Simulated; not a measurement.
# F6Er2Co2, PBE: a self-consistent calculation at fixed positions

Program: an electronic-structure code (development build), plane waves with its own PAW datasets. The cell is a known structure type with other elements put in, then strained and with its atoms displaced. It was generated, and needn't be a real material.

## Input

Lengths are in Å, energies in eV and positions fractional. Keys for the starting density, mixing and convergence are left out.

```yaml
crystal:
  lattice:
    - [2.782059, 4.869059, 0.090491]
    - [-2.915053, 4.945844, 0.036287]
    - [0.046738, 0.063113, 4.889342]
  atoms:
    - { symbol: F, position: [0.841148, 0.82478, 0.243781] }
    - { symbol: F, position: [0.171883, 0.66813, 0.753292] }
    - { symbol: F, position: [0.338318, 0.847228, 0.247344] }
    - { symbol: F, position: [0.157884, 0.155292, 0.754077] }
    - { symbol: F, position: [0.847285, 0.334695, 0.241774] }
    - { symbol: F, position: [0.679438, 0.161172, 0.757591] }
    - { symbol: Er, position: [0.32657, 0.344361, 0.246618] }
    - { symbol: Er, position: [0.668885, 0.664708, 0.739892] }
    - { symbol: Co, position: [0.003129, 0.008553, 0.999574] }
    - { symbol: Co, position: [0.001524, 0.008179, 0.500494] }
kpoints:
  mp_grid: { grid: [4, 4, 4], shift: [0.0, 0.5, 0.5] }
magnetization:
  spin_polarized: false
scf:
  occupations: { method: fermi_dirac }
  lower_state_search: "off"
hamiltonian:
  pseudopotentials: { kind: paw }
  xc: pbe
basis:
  ecutwfc: 420
```

## Result

- Free energy: -39275.9362 eV per cell, -3927.5936 eV per atom (its zero depends on the PAW datasets)
- Energy extrapolated to zero smearing: -39275.1339 eV per cell
- Valence electrons: 120
- k-points at the start of the run: 32
- Spin: not polarised

Electrons near each atom are the smooth valence density's integral over a sphere (radii in Å: F 0.96, Er 1.40, Co 1.39). The spheres may overlap, only waves up to 11 Å⁻¹ are summed, and the values aren't ionic charges.

| Atom | Electrons |
|---|---|
| F 1 | 6.69 |
| F 2 | 6.69 |
| F 3 | 6.70 |
| F 4 | 6.74 |
| F 5 | 6.70 |
| F 6 | 6.71 |
| Er 7 | 19.86 |
| Er 8 | 19.86 |
| Co 9 | 17.22 |
| Co 10 | 17.05 |

Long-wave Fourier components of the smooth valence density, as its integral over the cell times exp(-iG·r), in electrons:

| h k l | d, Å | Re | Im |
|---|---|---|---|
| 0 1 0 | 4.985 | 17.5 | -0.70 |
| 1 1 0 | 4.905 | 18.4 | -3.02 |
| 0 0 1 | 4.887 | 0.51 | 0.01 |
| 1 0 0 | 4.867 | 20.1 | -0.71 |
| 1 1 1 | 3.508 | 18.2 | 3.00 |
| 1 0 1 | 3.501 | -17.9 | -1.27 |
| 0 1 -1 | 3.497 | 17.7 | -2.70 |
| 0 1 1 | 3.483 | -16.7 | -0.12 |
| 1 1 -1 | 3.418 | -16.9 | -0.92 |
| 1 0 -1 | 3.399 | 18.7 | -0.62 |
| 1 2 0 | 2.870 | 42.4 | -5.85 |
| 1 -1 0 | 2.847 | 42.3 | 2.37 |
| 2 1 0 | 2.803 | 42.0 | -2.62 |
| 0 2 0 | 2.492 | -1.74 | -2.07 |

This state isn't known to be the ground state.
